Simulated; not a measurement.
# IrBe, r2SCAN: a self-consistent calculation at fixed positions

Program: an electronic-structure code (development build), plane waves with its own PAW datasets. The cell is a known structure type with other elements put in, then strained and with its atoms displaced. It was generated, and needn't be a real material.

## Input

Lengths are in Å, energies in eV and positions fractional. Keys for the starting density, mixing and convergence are left out.

```yaml
crystal:
  lattice:
    - [2.779941, 0.014278, -0.052752]
    - [0.014278, 2.747048, 0.032386]
    - [-0.055069, 0.033808, 2.915479]
  atoms:
    - { symbol: Ir, position: [0.011502, 0.965463, 0.030143] }
    - { symbol: Be, position: [0.51116, 0.544908, 0.597222] }
kpoints:
  mp_grid: { grid: [6, 7, 6], shift: [0.5, 0.5, 0.5] }
magnetization:
  spin_polarized: false
scf:
  occupations: { method: fermi_dirac, width: 0.1147 }
  lower_state_search: "off"
hamiltonian:
  pseudopotentials: { kind: paw }
  xc: r2scan
basis:
  ecutwfc: 500
```

## Result

- Free energy: -12042.9075 eV per cell, -6021.4537 eV per atom (its zero depends on the PAW datasets)
- Energy extrapolated to zero smearing: -12042.8796 eV per cell
- Valence electrons: 19
- k-points at the start of the run: 126
- Spin: not polarised

Electrons near each atom are the smooth valence density's integral over a sphere (radii in Å: Ir 1.40, Be 1.31). The spheres may overlap, only waves up to 11 Å⁻¹ are summed, and the values aren't ionic charges.

| Atom | Electrons |
|---|---|
| Ir 1 | 16.27 |
| Be 2 | 2.68 |

Long-wave Fourier components of the smooth valence density, as its integral over the cell times exp(-iG·r), in electrons:

| h k l | d, Å | Re | Im |
|---|---|---|---|
| 0 0 1 | 2.913 | 9.07 | -1.45 |
| 1 0 0 | 2.778 | 8.70 | -0.63 |
| 0 1 0 | 2.746 | 8.40 | 2.14 |
| 1 0 -1 | 2.050 | 5.96 | 0.75 |
| 0 1 1 | 2.022 | 5.76 | 0.09 |
| 0 1 -1 | 1.975 | 5.11 | 2.20 |
| 1 0 1 | 1.974 | 5.35 | -1.46 |
| 1 1 0 | 1.964 | 5.43 | 0.76 |
| 1 -1 0 | 1.942 | 5.14 | -1.50 |
| 1 -1 -1 | 1.649 | 3.84 | -0.34 |
| 1 1 -1 | 1.636 | 3.57 | 1.24 |
| 1 1 1 | 1.621 | 3.68 | -0.23 |
| 1 -1 1 | 1.585 | 3.10 | -1.60 |
| 0 0 2 | 1.457 | 2.35 | -0.89 |

This state isn't known to be the ground state.
